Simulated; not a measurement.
# F6PtMn, LDA with spin-orbit coupling: a self-consistent calculation at fixed positions

Program: an electronic-structure code (development build), plane waves with its own PAW datasets. The cell matches entry 1536610 of the Crystallography Open Database, at 1.047 times its volume per atom.

## Input

Lengths are in Å, energies in eV and positions fractional. Keys for the starting density, mixing and convergence are left out.

```yaml
crystal:
  lattice:
    - [5.168028, 0.0, 0.0]
    - [-2.584014, 4.475644, 0.0]
    - [0.0, -2.983759, 4.816044]
  atoms:
    - { symbol: F, position: [0.239, 0.888, 0.76] }
    - { symbol: F, position: [0.872, 0.111, 0.76] }
    - { symbol: F, position: [0.649, 0.521, 0.76] }
    - { symbol: F, position: [0.761, 0.112, 0.24] }
    - { symbol: F, position: [0.128, 0.889, 0.24] }
    - { symbol: F, position: [0.351, 0.479, 0.24] }
    - { symbol: Pt, position: [0.0, 0.0, 0.0] }
    - { symbol: Mn, position: [0.5, 0.0, 0.5], spin: 4.5, spin_axis: [1.0, 0.0, 0.0] }
kpoints:
  mp_grid: { grid: [4, 5, 4], shift: [0.5, 0.0, 0.0] }
magnetization:
  noncollinear: true
  spin_orbit: true
scf:
  occupations: { method: fermi_dirac }
hamiltonian:
  pseudopotentials: { kind: paw_fr }
  xc: lda
basis:
  ecutwfc: 420
```

## Result

- Free energy: -20878.8285 eV per cell, -2609.8536 eV per atom (its zero depends on the PAW datasets)
- Energy extrapolated to zero smearing: -20878.8277 eV per cell
- Valence electrons: 75
- k-points at the start of the run: 40
- Spin: spinor wavefunctions
- Total spin moment of the cell: about (5.0, 0.0, 0.0) μB

Electrons near each atom are the smooth valence density's integral over a sphere (radii in Å: F 0.96, Pt 1.40, Mn 1.40). The spheres may overlap, only waves up to 11 Å⁻¹ are summed, and the values aren't ionic charges. The spin moments are the program's own, under a smooth weight round each atom that overlaps its neighbours', so an atom can show some of a neighbour's spin and they needn't add up to the total.

| Atom | Electrons | Spin moment (x, y, z), μB |
|---|---|---|
| F 1 | 6.71 | 0.18, 0.00, 0.00 |
| F 2 | 6.71 | 0.18, 0.00, 0.00 |
| F 3 | 6.71 | 0.18, 0.00, 0.00 |
| F 4 | 6.71 | 0.18, 0.00, 0.00 |
| F 5 | 6.71 | 0.18, 0.00, 0.00 |
| F 6 | 6.71 | 0.18, 0.00, 0.00 |
| Pt 7 | 17.71 | 0.15, -0.02, 0.00 |
| Mn 8 | 14.18 | 4.13, 0.00, 0.00 |

Long-wave Fourier components of the smooth valence density, as its integral over the cell times exp(-iG·r), in electrons:

| h k l | d, Å | Re | Im |
|---|---|---|---|
| 0 0 1 | 4.816 | 4.13 | 0.00 |
| 1 0 0 | 4.275 | 3.52 | 0.00 |
| 1 -1 0 | 4.275 | 3.52 | 0.00 |
| 0 1 -1 | 4.275 | 3.52 | 0.00 |
| 0 1 0 | 3.805 | 30.4 | 0.00 |
| 1 0 -1 | 3.805 | 30.4 | 0.00 |
| 1 -1 1 | 3.805 | 30.4 | 0.00 |
| 1 0 1 | 2.811 | 14.4 | 0.00 |
| 1 -1 -1 | 2.811 | 14.4 | 0.00 |
| 0 1 -2 | 2.811 | 14.4 | 0.00 |
| 1 1 -1 | 2.584 | 5.18 | 0.00 |
| 1 -2 1 | 2.584 | 5.18 | 0.00 |
| 2 -1 0 | 2.584 | 5.18 | 0.00 |
| 0 1 1 | 2.428 | -1.44 | 0.00 |

This state isn't known to be the ground state.
